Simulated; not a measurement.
# RhHf, a composed functional: a self-consistent calculation at fixed positions

Program: an electronic-structure code (development build), plane waves with its own PAW datasets. The cell matches entry 1522742 of the Crystallography Open Database, at 1.049 times its volume per atom.

## Input

Lengths are in Å, energies in eV and positions fractional. Keys for the starting density, mixing and convergence are left out.

```yaml
crystal:
  lattice:
    - [3.278879, 0.0, 0.0]
    - [0.0, 3.278879, 0.0]
    - [0.0, 0.0, 3.278879]
  atoms:
    - { symbol: Rh, position: [0.5, 0.5, 0.5] }
    - { symbol: Hf, position: [0.0, 0.0, 0.0] }
kpoints:
  mp_grid: { grid: [6, 6, 6], shift: [0.0, 0.0, 0.0] }
magnetization:
  spin_polarized: false
scf:
  occupations: { method: gaussian, width: 0.218 }
  lower_state_search: "off"
hamiltonian:
  pseudopotentials: { kind: paw }
  xc: { exchange: r2scan, correlation: pbe }
basis:
  ecutwfc: 500
```

## Result

- Free energy: -22147.2918 eV per cell, -11073.6459 eV per atom (its zero depends on the PAW datasets)
- Energy extrapolated to zero smearing: -22147.2791 eV per cell
- Valence electrons: 43
- k-points at the start of the run: 20
- Spin: not polarised

Electrons near each atom are the smooth valence density's integral over a sphere (radii in Å: Rh 1.40, Hf 1.40). The spheres may overlap, only waves up to 11 Å⁻¹ are summed, and the values aren't ionic charges.

| Atom | Electrons |
|---|---|
| Rh 1 | 16.41 |
| Hf 2 | 23.95 |

Long-wave Fourier components of the smooth valence density, as its integral over the cell times exp(-iG·r), in electrons:

| h k l | d, Å | Re | Im |
|---|---|---|---|
| 0 0 1 | 3.279 | 6.79 | 0.00 |
| 0 1 0 | 3.279 | 6.79 | 0.00 |
| 1 0 0 | 3.279 | 6.79 | 0.00 |
| 0 1 1 | 2.318 | 22.3 | 0.00 |
| 0 1 -1 | 2.318 | 22.3 | 0.00 |
| 1 0 1 | 2.318 | 22.3 | 0.00 |
| 1 0 -1 | 2.318 | 22.3 | 0.00 |
| 1 1 0 | 2.318 | 22.3 | 0.00 |
| 1 -1 0 | 2.318 | 22.3 | 0.00 |
| 1 1 1 | 1.893 | 5.38 | 0.00 |
| 1 1 -1 | 1.893 | 5.38 | 0.00 |
| 1 -1 1 | 1.893 | 5.38 | 0.00 |
| 1 -1 -1 | 1.893 | 5.38 | 0.00 |
| 0 0 2 | 1.639 | 13.8 | 0.00 |

This state isn't known to be the ground state.
